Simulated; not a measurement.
# TmZr3O12Ba4, PBE +U: a self-consistent calculation at fixed positions

Program: an electronic-structure code (development build), plane waves with its own PAW datasets. The cell is a crystal's, with a point defect. It was generated, and needn't be a real material.

## Input

Lengths are in Å, energies in eV and positions fractional. Keys for the starting density, mixing and convergence are left out.

```yaml
crystal:
  lattice:
    - [4.18385452, 4.18385452, 0.0]
    - [-4.18385452, 4.18385452, 0.0]
    - [0.0, 0.0, 8.36770904]
  atoms:
    - { symbol: Tm, position: [0.0, 0.0, 0.0], spin: 2.0 }
    - { symbol: Zr, position: [0.0, 0.0, 0.5] }
    - { symbol: Zr, position: [0.5, 0.5, 0.0] }
    - { symbol: Zr, position: [0.5, 0.5, 0.5] }
    - { symbol: O, position: [0.25, 0.75, 0.0] }
    - { symbol: O, position: [0.25, 0.75, 0.5] }
    - { symbol: O, position: [0.75, 0.25, 0.0] }
    - { symbol: O, position: [0.75, 0.25, 0.5] }
    - { symbol: O, position: [0.25, 0.25, 0.0] }
    - { symbol: O, position: [0.25, 0.25, 0.5] }
    - { symbol: O, position: [0.75, 0.75, 0.0] }
    - { symbol: O, position: [0.75, 0.75, 0.5] }
    - { symbol: O, position: [0.0, 0.0, 0.25] }
    - { symbol: O, position: [0.0, 0.0, 0.75] }
    - { symbol: O, position: [0.5, 0.5, 0.25] }
    - { symbol: O, position: [0.5, 0.5, 0.75] }
    - { symbol: Ba, position: [0.5, 0.0, 0.25] }
    - { symbol: Ba, position: [0.5, 0.0, 0.75] }
    - { symbol: Ba, position: [0.0, 0.5, 0.25] }
    - { symbol: Ba, position: [0.0, 0.5, 0.75] }
kpoints:
  mp_grid: { grid: [3, 3, 2], shift: [0.5, 0.5, 0.5] }
magnetization:
  spin_polarized: true
scf:
  occupations: { method: gaussian, width: 0.042 }
hamiltonian:
  pseudopotentials: { kind: paw }
  xc: pbe
  hubbard:
    projectors: all-electron-ortho-atomic
    sites: [{ species: Tm, l: f, u_eff: 3.54 }]
basis:
  ecutwfc: 420
total_charge: -1
```

## Result

- Free energy: -56091.4540 eV per cell, -2804.5727 eV per atom (its zero depends on the PAW datasets)
- Energy extrapolated to zero smearing: -56091.4540 eV per cell
- Valence electrons: 172
- k-points at the start of the run: 9 (the crystal's symmetry wasn't imposed)
- Spin: collinear
- Total spin moment of the cell: about 2.0 μB

Electrons near each atom are the smooth valence density's integral over a sphere (radii in Å: Tm 1.40, Zr 1.40, O 0.95, Ba 1.40). The spheres may overlap, only waves up to 11 Å⁻¹ are summed, and the values aren't ionic charges. The spin moments are the program's own, from other spheres that don't overlap.

| Atom | Electrons | Spin moment, μB |
|---|---|---|
| Tm 1 | 21.62 | 1.92 |
| Zr 2 | 10.54 | 0.00 |
| Zr 3 | 10.55 | 0.00 |
| Zr 4 | 10.52 | 0.00 |
| O 5 | 5.75 | 0.01 |
| O 6 | 5.74 | 0.00 |
| O 7 | 5.75 | 0.01 |
| O 8 | 5.74 | 0.00 |
| O 9 | 5.75 | 0.01 |
| O 10 | 5.74 | 0.00 |
| O 11 | 5.75 | 0.01 |
| O 12 | 5.74 | 0.00 |
| O 13 | 5.74 | 0.01 |
| O 14 | 5.74 | 0.01 |
| O 15 | 5.74 | 0.00 |
| O 16 | 5.74 | 0.00 |
| Ba 17 | 7.39 | 0.00 |
| Ba 18 | 7.39 | 0.00 |
| Ba 19 | 7.39 | 0.00 |
| Ba 20 | 7.39 | 0.00 |

Eigenvalues of the Hubbard occupation matrices (spin up; spin down):

- Tm 1 4f: 1.00 1.00 1.00 1.00 1.00 1.00 1.00; 0.04 0.05 1.00 1.00 1.00 1.00 1.00

Long-wave Fourier components of the smooth valence density, as its integral over the cell times exp(-iG·r), in electrons:

| h k l | d, Å | Re | Im |
|---|---|---|---|
| 0 0 1 | 8.368 | 11.0 | 0.00 |
| 0 1 0 | 5.917 | 10.8 | 0.00 |
| 1 0 0 | 5.917 | 10.8 | 0.00 |
| 0 1 1 | 4.831 | 10.6 | 0.00 |
| 0 1 -1 | 4.831 | 10.6 | 0.00 |
| 1 0 1 | 4.831 | 10.6 | 0.00 |
| 1 0 -1 | 4.831 | 10.6 | 0.00 |
| 0 0 2 | 4.184 | 41.4 | 0.00 |
| 1 1 0 | 4.184 | 41.4 | 0.00 |
| 1 -1 0 | 4.184 | 41.4 | 0.00 |
| 1 1 1 | 3.742 | 10.3 | 0.00 |
| 1 1 -1 | 3.742 | 10.3 | 0.00 |
| 1 -1 1 | 3.742 | 10.3 | 0.00 |
| 1 -1 -1 | 3.742 | 10.3 | 0.00 |

This state isn't known to be the ground state. An open f shell has many self-consistent states, and a run often ends in a higher one.
